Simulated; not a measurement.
# BiS, a composed functional: a self-consistent calculation at fixed positions

Program: an electronic-structure code (development build), plane waves with its own PAW datasets. The system is an isolated atom, molecule or cluster in a periodic box.

## Input

Lengths are in Å, energies in eV and positions fractional. Keys for the starting density, mixing and convergence are left out.

```yaml
crystal:
  lattice:
    - [8.707809, 0.0, 0.0]
    - [0.0, 13.516316, 0.0]
    - [0.0, 0.0, 9.822357]
  atoms:
    - { symbol: Bi, position: [0.254485, 0.325408, 0.005302] }
    - { symbol: S, position: [0.303639, 0.52762, 0.940678] }
kpoints:
  mp_grid: { grid: [1, 1, 1], shift: [0.0, 0.0, 0.0] }
magnetization:
  spin_polarized: false
scf:
  occupations: { method: fermi_dirac }
  lower_state_search: "off"
hamiltonian:
  pseudopotentials: { kind: paw }
  xc: { exchange: { b88: 0.6, slater: 0.4 }, correlation: vwn5 }
basis:
  ecutwfc: 420
```

## Result

- Free energy: -13257.5276 eV per cell, -6628.7638 eV per atom (its zero depends on the PAW datasets)
- Energy extrapolated to zero smearing: -13257.4151 eV per cell
- Valence electrons: 21
- k-points at the start of the run: 1
- Spin: not polarised

Electrons near each atom are the smooth valence density's integral over a sphere (radii in Å: Bi 1.40, S 1.32). The spheres may overlap, only waves up to 11 Å⁻¹ are summed, and the values aren't ionic charges.

| Atom | Electrons |
|---|---|
| Bi 1 | 12.60 |
| S 2 | 4.87 |

Long-wave Fourier components of the smooth valence density, as its integral over the cell times exp(-iG·r), in electrons:

| h k l | d, Å | Re | Im |
|---|---|---|---|
| 0 1 0 | 13.516 | -12.4 | -11.6 |
| 0 0 1 | 9.822 | 19.1 | 1.64 |
| 1 0 0 | 8.708 | -2.24 | -18.7 |
| 0 1 1 | 7.946 | -11.8 | -12.7 |
| 0 1 -1 | 7.946 | -10.4 | -9.13 |
| 1 1 0 | 7.320 | -8.79 | 11.0 |
| 1 -1 0 | 7.320 | 12.6 | 10.9 |
| 0 2 0 | 6.758 | -2.42 | 8.66 |
| 1 0 1 | 6.516 | -0.59 | -17.7 |
| 1 0 -1 | 6.516 | -3.28 | -16.5 |
| 1 1 1 | 5.870 | -9.83 | 11.1 |
| 1 1 -1 | 5.870 | -7.08 | 8.70 |
| 1 -1 1 | 5.870 | 10.2 | 9.71 |
| 1 -1 -1 | 5.870 | 13.3 | 9.81 |

This state isn't known to be the ground state.
